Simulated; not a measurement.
# LuFeO4, a composed functional: a self-consistent calculation at fixed positions

Program: an electronic-structure code (development build), plane waves with its own PAW datasets. The cell is a crystal's, with a point defect. It was generated, and needn't be a real material.

## Input

Lengths are in Å, energies in eV and positions fractional. Keys for the starting density, mixing and convergence are left out.

```yaml
crystal:
  lattice:
    - [3.440227, 0.003242, -0.005849]
    - [-1.717306, 2.977526, 0.006282]
    - [-0.016197, -1.976598, 8.428409]
  atoms:
    - { symbol: Lu, position: [0.999071, 0.010012, 0.001861] }
    - { symbol: Fe, position: [0.216625, 0.436641, 0.643675], spin: 4.0 }
    - { symbol: O, position: [0.123733, 0.252268, 0.381793] }
    - { symbol: O, position: [0.88249, 0.74898, 0.615283] }
    - { symbol: O, position: [0.29365, 0.592912, 0.881339] }
    - { symbol: O, position: [0.705564, 0.410134, 0.122648] }
kpoints:
  mp_grid: { grid: [6, 6, 2], shift: [0, 0, 0] }
magnetization:
  spin_polarized: true
scf:
  occupations: { method: fermi_dirac, width: 0.0345 }
hamiltonian:
  pseudopotentials: { kind: paw }
  xc:
    exchange: pbe
    correlation: pbe
    exx: [{ coeff: 0.239, omega: 0.458 }, { coeff: 0.035 }]
total_charge: 2
basis:
  ecutwfc: 420
```

## Result

- Free energy: -21491.7573 eV per cell, -3581.9595 eV per atom (its zero depends on the PAW datasets)
- Energy extrapolated to zero smearing: -21491.7566 eV per cell
- Valence electrons: 63
- k-points at the start of the run: 40
- Spin: collinear
- Total spin moment of the cell: about 1.0 μB

Electrons near each atom are the smooth valence density's integral over a sphere (radii in Å: Lu 1.40, Fe 1.40, O 0.95). The spheres may overlap, only waves up to 11 Å⁻¹ are summed, and the values aren't ionic charges. The spin moments are the program's own, from other spheres that don't overlap.

| Atom | Electrons | Spin moment, μB |
|---|---|---|
| Lu 1 | 22.87 | -0.03 |
| Fe 2 | 15.13 | 3.86 |
| O 3 | 4.91 | -1.90 |
| O 4 | 5.55 | 0.12 |
| O 5 | 5.63 | -0.22 |
| O 6 | 5.40 | -0.94 |

Long-wave Fourier components of the smooth valence density, as its integral over the cell times exp(-iG·r), in electrons:

| h k l | d, Å | Re | Im |
|---|---|---|---|
| 0 0 1 | 8.431 | 14.0 | 11.3 |
| 0 0 2 | 4.215 | 18.6 | -13.1 |
| 1 0 0 | 2.961 | 23.2 | -10.7 |
| 0 1 -1 | 2.958 | 23.7 | 9.49 |
| 1 -1 0 | 2.958 | 22.3 | 11.7 |
| 1 0 -1 | 2.903 | -0.97 | 4.55 |
| 0 1 0 | 2.901 | -0.50 | -4.74 |
| 1 -1 1 | 2.895 | -0.40 | -3.56 |
| 0 0 3 | 2.810 | 25.4 | 4.52 |
| 1 -1 -1 | 2.697 | 18.6 | -6.19 |
| 1 0 1 | 2.695 | 18.6 | 7.87 |
| 0 1 -2 | 2.693 | 18.3 | -8.67 |
| 1 0 -2 | 2.571 | 12.4 | 5.08 |
| 0 1 1 | 2.570 | 11.6 | -6.20 |

This state isn't known to be the ground state.
